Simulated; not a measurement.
# B2HgSe4, a composed functional: a self-consistent calculation at fixed positions

Program: an electronic-structure code (development build), plane waves with its own PAW datasets. The cell is a known structure type with other elements put in, then strained and with its atoms displaced. It was generated, and needn't be a real material.

## Input

Lengths are in Å, energies in eV and positions fractional. Keys for the starting density, mixing and convergence are left out.

```yaml
crystal:
  lattice:
    - [-0.128932, 5.347772, 0.035746]
    - [5.339786, -0.128932, -0.037995]
    - [2.643416, 2.57368, -5.4621]
  atoms:
    - { symbol: B, position: [0.699233, 0.281399, 0.488984] }
    - { symbol: Hg, position: [0.996061, 0.991702, 0.040122] }
    - { symbol: Se, position: [0.41427, 0.4262, 0.741565] }
    - { symbol: Se, position: [0.605199, 0.177468, 0.259335] }
    - { symbol: Se, position: [0.934196, 0.858531, 0.709851] }
    - { symbol: Se, position: [0.140539, 0.627623, 0.264645] }
    - { symbol: B, position: [0.489459, 0.482445, 0.026336] }
kpoints:
  mp_grid: { grid: [2, 2, 2], shift: [0, 0, 0] }
magnetization:
  spin_polarized: false
scf:
  occupations: { method: fermi_dirac, width: 0.0232 }
hamiltonian:
  pseudopotentials: { kind: paw }
  xc:
    exchange: pbe
    correlation: pbe
    exx: { coeff: 0.124, omega: 0.34 }
basis:
  ecutwfc: 420
```

## Result

The hybrid ran on the mesh above. Its free energy and density were then corrected to a 4×4×4 mesh, by adding the change that a PBE run showed between the two meshes.

- Free energy: -36003.3155 eV per cell, -5143.3308 eV per atom (its zero depends on the PAW datasets)
- Valence electrons: 90
- k-points at the start of the run: 8
- Spin: not polarised

Electrons near each atom are the smooth valence density's integral over a sphere (radii in Å: B 1.15, Hg 1.40, Se 1.40). The spheres may overlap, only waves up to 11 Å⁻¹ are summed, and the values aren't ionic charges.

| Atom | Electrons |
|---|---|
| B 1 | 2.39 |
| Hg 2 | 18.84 |
| Se 3 | 15.03 |
| Se 4 | 15.27 |
| Se 5 | 14.79 |
| Se 6 | 15.11 |
| B 7 | 2.46 |

Long-wave Fourier components of the smooth valence density, as its integral over the cell times exp(-iG·r), in electrons:

| h k l | d, Å | Re | Im |
|---|---|---|---|
| 0 0 1 | 5.460 | 10.1 | -5.03 |
| 1 0 0 | 4.824 | 12.4 | -1.42 |
| 0 1 1 | 4.819 | 6.64 | -3.92 |
| 1 0 1 | 4.775 | 11.4 | -3.33 |
| 0 1 0 | 4.768 | 6.85 | 0.74 |
| 1 -1 0 | 3.869 | 14.9 | -10.5 |
| 1 1 1 | 3.688 | 15.0 | -2.28 |
| 1 -1 -1 | 3.186 | 13.9 | -37.2 |
| 1 -1 1 | 3.129 | 13.5 | 40.0 |
| 1 1 2 | 3.057 | 5.01 | -46.6 |
| 1 1 0 | 3.055 | 27.4 | 42.7 |
| 1 0 -1 | 3.026 | 9.47 | -0.37 |
| 0 1 2 | 3.026 | 19.7 | -9.93 |
| 1 0 2 | 2.991 | 13.9 | -4.69 |

This state isn't known to be the ground state.
